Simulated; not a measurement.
# Li7SrPd4Ga4, PBE: a self-consistent calculation at fixed positions

Program: an electronic-structure code (development build), plane waves with its own PAW datasets. The cell is a crystal's, with a point defect. It was generated, and needn't be a real material.

## Input

Lengths are in Å, energies in eV and positions fractional. Keys for the starting density, mixing and convergence are left out.

```yaml
crystal:
  lattice:
    - [-3.311246, -0.054326, 3.15086]
    - [3.062415, -6.118849, 3.010681]
    - [3.278991, 6.226774, 3.009954]
  atoms:
    - { symbol: Li, position: [0.990898, 0.12843, 0.366022] }
    - { symbol: Sr, position: [0.989432, 0.620092, 0.863194] }
    - { symbol: Li, position: [0.505052, 0.125982, 0.874216] }
    - { symbol: Li, position: [0.493929, 0.626958, 0.383005] }
    - { symbol: Li, position: [0.003919, 0.24015, 0.736192] }
    - { symbol: Li, position: [0.002902, 0.747115, 0.244981] }
    - { symbol: Li, position: [0.508148, 0.252276, 0.252392] }
    - { symbol: Li, position: [0.49973, 0.751618, 0.754302] }
    - { symbol: Pd, position: [0.019791, 0.372749, 0.121338] }
    - { symbol: Pd, position: [0.993153, 0.875945, 0.627477] }
    - { symbol: Pd, position: [0.494798, 0.375112, 0.629345] }
    - { symbol: Pd, position: [0.50649, 0.878734, 0.124182] }
    - { symbol: Ga, position: [0.017996, 0.994358, 0.002648] }
    - { symbol: Ga, position: [0.998198, 0.495697, 0.500862] }
    - { symbol: Ga, position: [0.482399, 0.007631, 0.494283] }
    - { symbol: Ga, position: [0.49519, 0.50284, 0.006757] }
kpoints:
  mp_grid: { grid: [4, 3, 3], shift: [0.5, 0.0, 0.0] }
magnetization:
  spin_polarized: false
scf:
  occupations: { method: fermi_dirac }
  lower_state_search: "off"
hamiltonian:
  pseudopotentials: { kind: paw }
  xc: pbe
basis:
  ecutwfc: 420
```

## Result

- Free energy: -48006.6199 eV per cell, -3000.4137 eV per atom (its zero depends on the PAW datasets)
- Energy extrapolated to zero smearing: -48006.5187 eV per cell
- Valence electrons: 155
- k-points at the start of the run: 18
- Spin: not polarised

Electrons near each atom are the smooth valence density's integral over a sphere (radii in Å: Li 1.40, Sr 1.40, Pd 1.40, Ga 1.40). The spheres may overlap, only waves up to 11 Å⁻¹ are summed, and the values aren't ionic charges.

| Atom | Electrons |
|---|---|
| Li 1 | 2.82 |
| Sr 2 | 8.45 |
| Li 3 | 2.72 |
| Li 4 | 2.73 |
| Li 5 | 2.92 |
| Li 6 | 2.87 |
| Li 7 | 2.84 |
| Li 8 | 2.97 |
| Pd 9 | 17.26 |
| Pd 10 | 17.24 |
| Pd 11 | 17.32 |
| Pd 12 | 17.31 |
| Ga 13 | 12.07 |
| Ga 14 | 12.07 |
| Ga 15 | 11.96 |
| Ga 16 | 12.11 |

Long-wave Fourier components of the smooth valence density, as its integral over the cell times exp(-iG·r), in electrons:

| h k l | d, Å | Re | Im |
|---|---|---|---|
| 0 0 1 | 7.209 | 4.39 | 4.31 |
| 0 1 0 | 7.049 | -3.71 | 3.12 |
| 0 1 -1 | 6.170 | 0.69 | 7.27 |
| 1 0 0 | 4.564 | 4.41 | -3.14 |
| 0 1 1 | 4.365 | -4.33 | -0.01 |
| 1 0 -1 | 3.956 | 3.48 | -4.86 |
| 1 -1 0 | 3.880 | -0.39 | -2.92 |
| 1 1 0 | 3.784 | -4.97 | 3.12 |
| 1 0 1 | 3.763 | 1.06 | 2.46 |
| 0 1 -2 | 3.756 | 3.13 | 1.21 |
| 1 1 -1 | 3.711 | 30.5 | -40.7 |
| 0 2 -1 | 3.687 | -1.84 | -0.25 |
| 1 -1 1 | 3.629 | 33.3 | 41.5 |
| 0 0 2 | 3.604 | 30.2 | -42.0 |

This state isn't known to be the ground state.
